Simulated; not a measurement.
# Si2Mo2PrC, r2SCAN +U: a self-consistent calculation at fixed positions

Program: an electronic-structure code (development build), plane waves with its own PAW datasets. The cell is strained, with displaced atoms. It was generated, and needn't be a real material.

## Input

Lengths are in Å, energies in eV and positions fractional. Keys for the starting density, mixing and convergence are left out.

```yaml
crystal:
  lattice:
    - [4.233023, 0.035293, 0.032785]
    - [0.035293, 4.295193, 0.07376]
    - [0.042085, 0.094685, 5.484557]
  atoms:
    - { symbol: Si, position: [0.513351, 0.506055, 0.265356], spin: 0.0 }
    - { symbol: Si, position: [0.55053, 0.459076, 0.683103], spin: 0.0 }
    - { symbol: Mo, position: [0.032314, 0.539951, 0.988003], spin: 2.0 }
    - { symbol: Mo, position: [0.50077, 0.994227, 0.973112], spin: -2.0 }
    - { symbol: Pr, position: [0.997725, 0.017174, 0.517002], spin: 2.0 }
    - { symbol: C, position: [0.926089, 0.989659, 0.998719], spin: 0.0 }
kpoints:
  mp_grid: { grid: [4, 4, 4], shift: [0.0, 0.5, 0.0] }
magnetization:
  spin_polarized: true
scf:
  occupations: { method: fermi_dirac }
hamiltonian:
  pseudopotentials: { kind: paw }
  xc: r2scan
  hubbard:
    projectors: all-electron-ortho-atomic
    sites:
      - { species: Mo, l: d, u: 2.59, j: 0.87 }
      - { species: Pr, l: f, u: 5.49, j: 0.77 }
total_charge: 1
basis:
  ecutwfc: 500
```

## Result

- Free energy: -18425.2551 eV per cell, -3070.8758 eV per atom (its zero depends on the PAW datasets)
- Energy extrapolated to zero smearing: -18425.2318 eV per cell
- Valence electrons: 52
- k-points at the start of the run: 32
- Spin: collinear
- Total spin moment of the cell: about 1.9 μB

Electrons near each atom are the smooth valence density's integral over a sphere (radii in Å: Si 1.40, Mo 1.40, Pr 1.40, C 1.06). The spheres may overlap, only waves up to 11 Å⁻¹ are summed, and the values aren't ionic charges. The spin moments are the program's own, from other spheres that don't overlap.

| Atom | Electrons | Spin moment, μB |
|---|---|---|
| Si 1 | 3.50 | 0.00 |
| Si 2 | 3.55 | -0.01 |
| Mo 3 | 12.76 | 0.10 |
| Mo 4 | 13.01 | -0.21 |
| Pr 5 | 10.30 | 1.98 |
| C 6 | 4.11 | 0.02 |

Long-wave Fourier components of the smooth valence density, as its integral over the cell times exp(-iG·r), in electrons:

| h k l | d, Å | Re | Im |
|---|---|---|---|
| 0 0 1 | 5.482 | 15.2 | 3.66 |
| 0 1 0 | 4.293 | 7.30 | 1.77 |
| 1 0 0 | 4.232 | 6.50 | 0.36 |
| 0 1 1 | 3.437 | -2.65 | 5.33 |
| 1 0 1 | 3.374 | -3.68 | -0.71 |
| 1 0 -1 | 3.326 | -3.22 | -0.83 |
| 0 1 -1 | 3.325 | -3.09 | 1.78 |
| 1 1 0 | 3.038 | -4.84 | 3.78 |
| 1 -1 0 | 2.990 | -5.74 | 0.93 |
| 0 0 2 | 2.741 | 18.9 | 1.88 |
| 1 1 1 | 2.698 | -16.3 | 3.24 |
| 1 -1 -1 | 2.639 | -16.2 | 1.69 |
| 1 1 -1 | 2.619 | -15.1 | 5.32 |
| 1 -1 1 | 2.610 | -15.5 | -0.86 |

This state isn't known to be the ground state. An open f shell has many self-consistent states, and a run often ends in a higher one.
